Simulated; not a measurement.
# Mo2Ni6, PBE: a self-consistent calculation at fixed positions

Program: an electronic-structure code (development build), plane waves with its own PAW datasets. The cell is disordered. It was generated, and needn't be a real material.

## Input

Lengths are in Å, energies in eV and positions fractional. Keys for the starting density, mixing and convergence are left out.

```yaml
crystal:
  lattice:
    - [4.323678, -0.147506, 1.033973]
    - [0.872851, 4.590607, -1.702016]
    - [-1.161165, 0.022995, 4.61607]
  atoms:
    - { symbol: Mo, position: [0.067027, 0.390231, 0.823152] }
    - { symbol: Mo, position: [0.397143, 0.201219, 0.147445] }
    - { symbol: Ni, position: [0.637821, 0.023258, 0.638728] }
    - { symbol: Ni, position: [0.74227, 0.601677, 0.257809] }
    - { symbol: Ni, position: [0.484078, 0.626315, 0.701497] }
    - { symbol: Ni, position: [0.184297, 0.881996, 0.454516] }
    - { symbol: Ni, position: [0.012545, 0.884793, 0.888365] }
    - { symbol: Ni, position: [0.883509, 0.196672, 0.335417] }
kpoints:
  mp_grid: { grid: [4, 4, 4], shift: [0.5, 0.0, 0.0] }
magnetization:
  spin_polarized: false
scf:
  occupations: { method: fermi_dirac }
  lower_state_search: "off"
hamiltonian:
  pseudopotentials: { kind: paw }
  xc: pbe
basis:
  ecutwfc: 420
```

## Result

- Free energy: -44946.5980 eV per cell, -5618.3247 eV per atom (its zero depends on the PAW datasets)
- Energy extrapolated to zero smearing: -44946.4406 eV per cell
- Valence electrons: 136
- k-points at the start of the run: 32
- Spin: not polarised

Electrons near each atom are the smooth valence density's integral over a sphere (radii in Å: Mo 1.40, Ni 1.38). The spheres may overlap, only waves up to 11 Å⁻¹ are summed, and the values aren't ionic charges.

| Atom | Electrons |
|---|---|
| Mo 1 | 12.95 |
| Mo 2 | 12.87 |
| Ni 3 | 18.32 |
| Ni 4 | 18.03 |
| Ni 5 | 17.95 |
| Ni 6 | 18.16 |
| Ni 7 | 18.36 |
| Ni 8 | 18.60 |

Long-wave Fourier components of the smooth valence density, as the integral over the cell of the density times exp(-iG·r), in electrons:

| h k l | d, Å | Re | Im |
|---|---|---|---|
| 0 1 0 | 4.611 | 15.6 | 7.68 |
| 1 0 0 | 4.440 | 8.26 | 10.3 |
| 0 0 1 | 4.421 | -15.7 | 4.54 |
| 0 1 -1 | 4.021 | 5.33 | -9.84 |
| 1 1 0 | 3.299 | 17.3 | -10.3 |
| 1 0 1 | 3.151 | 20.6 | -14.1 |
| 1 0 -1 | 3.115 | -1.99 | 4.43 |
| 1 -1 0 | 3.106 | 5.99 | -1.44 |
| 1 1 -1 | 3.045 | 3.94 | 8.85 |
| 1 -1 1 | 2.919 | -7.89 | -12.6 |
| 0 1 1 | 2.727 | -24.6 | 1.58 |
| 0 2 -1 | 2.450 | 11.1 | -10.4 |
| 1 1 1 | 2.369 | -29.3 | 14.0 |
| 0 1 -2 | 2.364 | 25.5 | -0.65 |

This state isn't known to be the ground state. Spin polarisation was switched off, and a magnetic state may lie much lower.
